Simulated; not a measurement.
# SeO2Yb2, r2SCAN: a self-consistent calculation at fixed positions

Program: an electronic-structure code (development build), plane waves with its own PAW datasets. The cell is a slab in vacuum. It was generated, and needn't be a real material.

## Input

Lengths are in Å, energies in eV and positions fractional. Keys for the starting density, mixing and convergence are left out.

```yaml
crystal:
  lattice:
    - [6.577062, 0.0, 0.0]
    - [-0.0294, -3.764482, 0.0]
    - [0.0, 0.0, 19.22760745]
  atoms:
    - { symbol: Se, position: [0.992576, 0.222857, 0.50188069] }
    - { symbol: O, position: [0.619856, 0.753226, 0.55521482] }
    - { symbol: O, position: [0.374897, 0.729621, 0.44207268] }
    - { symbol: Yb, position: [0.287008, 0.724728, 0.55792732], spin: 1.0 }
    - { symbol: Yb, position: [0.693359, 0.717963, 0.44857488], spin: 1.0 }
kpoints:
  mp_grid: { grid: [3, 5, 1], shift: [0.5, 0.0, 0.0] }
magnetization:
  spin_polarized: true
scf:
  occupations: { method: gaussian, width: 0.0197 }
hamiltonian:
  pseudopotentials: { kind: paw }
  xc: r2scan
efield:
  axis: 3
  dipole_correction: true
basis:
  ecutwfc: 500
```

## Result

- Free energy: -34229.0981 eV per cell, -6845.8196 eV per atom (its zero depends on the PAW datasets)
- Energy extrapolated to zero smearing: -34229.0977 eV per cell
- Valence electrons: 76
- k-points at the start of the run: 8
- Spin: collinear
- Total spin moment of the cell: about 2.0 μB

Electrons near each atom are the smooth valence density's integral over a sphere (radii in Å: Se 1.40, O 0.95, Yb 1.40). The spheres may overlap, only waves up to 11 Å⁻¹ are summed, and the values aren't ionic charges. The spin moments are the program's own, from other spheres that don't overlap.

| Atom | Electrons | Spin moment, μB |
|---|---|---|
| Se 1 | 15.03 | 0.27 |
| O 2 | 5.59 | 0.27 |
| O 3 | 5.55 | 0.32 |
| Yb 4 | 22.01 | 0.49 |
| Yb 5 | 22.16 | 0.60 |

Long-wave Fourier components of the smooth valence density, as the integral over the cell of the density times exp(-iG·r), in electrons:

| h k l | d, Å | Re | Im |
|---|---|---|---|
| 0 0 1 | 19.228 | -71.7 | 0.98 |
| 0 0 2 | 9.614 | 59.8 | -1.65 |
| 1 0 0 | 6.577 | -6.16 | -0.22 |
| 0 0 3 | 6.409 | -42.6 | 1.77 |
| 1 0 1 | 6.223 | 15.4 | 0.67 |
| 1 0 -1 | 6.223 | -5.58 | -0.93 |
| 1 0 2 | 5.428 | -20.7 | -0.45 |
| 1 0 -2 | 5.428 | 18.0 | 2.60 |
| 0 0 4 | 4.807 | 23.2 | -1.29 |
| 1 0 3 | 4.590 | 21.6 | -0.23 |
| 1 0 -3 | 4.590 | -28.9 | -4.42 |
| 1 0 4 | 3.881 | -18.3 | 1.03 |
| 1 0 -4 | 3.881 | 36.7 | 6.00 |
| 0 0 5 | 3.845 | -4.96 | 0.34 |

This state isn't known to be the ground state.
